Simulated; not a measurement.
# Bi2Pd4, PBE +U: a self-consistent calculation at fixed positions

Program: an electronic-structure code (development build), plane waves with its own PAW datasets. The cell is a known structure type with other elements put in, then strained and with its atoms displaced. It was generated, and needn't be a real material.

## Input

Lengths are in Å, energies in eV and positions fractional. Keys for the starting density, mixing and convergence are left out.

```yaml
crystal:
  lattice:
    - [0.117767, 3.929497, 3.777085]
    - [3.811796, 0.108846, 3.786007]
    - [3.842133, 3.968755, 0.078509]
  atoms:
    - { symbol: Bi, position: [0.022272, 0.986672, 0.015141] }
    - { symbol: Bi, position: [0.215059, 0.254543, 0.27478] }
    - { symbol: Pd, position: [0.6345, 0.623204, 0.61116] }
    - { symbol: Pd, position: [0.133086, 0.640521, 0.580355] }
    - { symbol: Pd, position: [0.612665, 0.618955, 0.150984] }
    - { symbol: Pd, position: [0.627469, 0.108218, 0.639549] }
kpoints:
  mp_grid: { grid: [4, 4, 4], shift: [0.5, 0.0, 0.0] }
magnetization:
  spin_polarized: false
scf:
  occupations: { method: fermi_dirac }
  lower_state_search: "off"
hamiltonian:
  pseudopotentials: { kind: paw }
  xc: pbe
  hubbard: { projectors: atomic, sites: [{ species: Pd, l: d, u_eff: 3.47 }] }
basis:
  ecutwfc: 420
```

## Result

- Free energy: -52682.0909 eV per cell, -8780.3485 eV per atom (its zero depends on the PAW datasets)
- Energy extrapolated to zero smearing: -52682.0227 eV per cell
- Valence electrons: 102
- k-points at the start of the run: 32
- Spin: not polarised

Electrons near each atom are the smooth valence density's integral over a sphere (radii in Å: Bi 1.40, Pd 1.40). The spheres may overlap, only waves up to 11 Å⁻¹ are summed, and the values aren't ionic charges.

| Atom | Electrons |
|---|---|
| Bi 1 | 12.75 |
| Bi 2 | 12.76 |
| Pd 3 | 17.44 |
| Pd 4 | 17.55 |
| Pd 5 | 17.52 |
| Pd 6 | 17.47 |

Eigenvalues of the Hubbard occupation matrices (for one spin):

- Pd 3 4d: 0.97 0.97 0.97 0.98 0.98
- Pd 4 4d: 0.96 0.97 0.97 0.97 0.98
- Pd 5 4d: 0.96 0.97 0.97 0.98 0.98
- Pd 6 4d: 0.96 0.97 0.97 0.98 0.98

Long-wave Fourier components of the smooth valence density, as its integral over the cell times exp(-iG·r), in electrons:

| h k l | d, Å | Re | Im |
|---|---|---|---|
| 1 1 1 | 4.505 | -9.92 | -12.0 |
| 0 0 1 | 4.381 | -15.8 | 4.21 |
| 0 1 0 | 4.340 | -8.67 | 12.4 |
| 1 0 0 | 4.323 | -8.22 | 8.12 |
| 1 0 1 | 3.892 | -3.32 | -3.26 |
| 0 1 1 | 3.765 | 5.48 | 1.84 |
| 1 1 0 | 3.741 | 1.84 | -2.45 |
| 1 1 2 | 2.760 | 13.3 | 1.70 |
| 2 1 1 | 2.721 | 13.5 | -0.75 |
| 1 2 1 | 2.685 | 13.8 | -1.79 |
| 0 1 -1 | 2.674 | 13.1 | -6.84 |
| 1 -1 0 | 2.656 | 13.3 | 0.60 |
| 1 0 -1 | 2.624 | 13.6 | 2.31 |
| 2 1 2 | 2.374 | 21.3 | -18.1 |

This state isn't known to be the ground state.
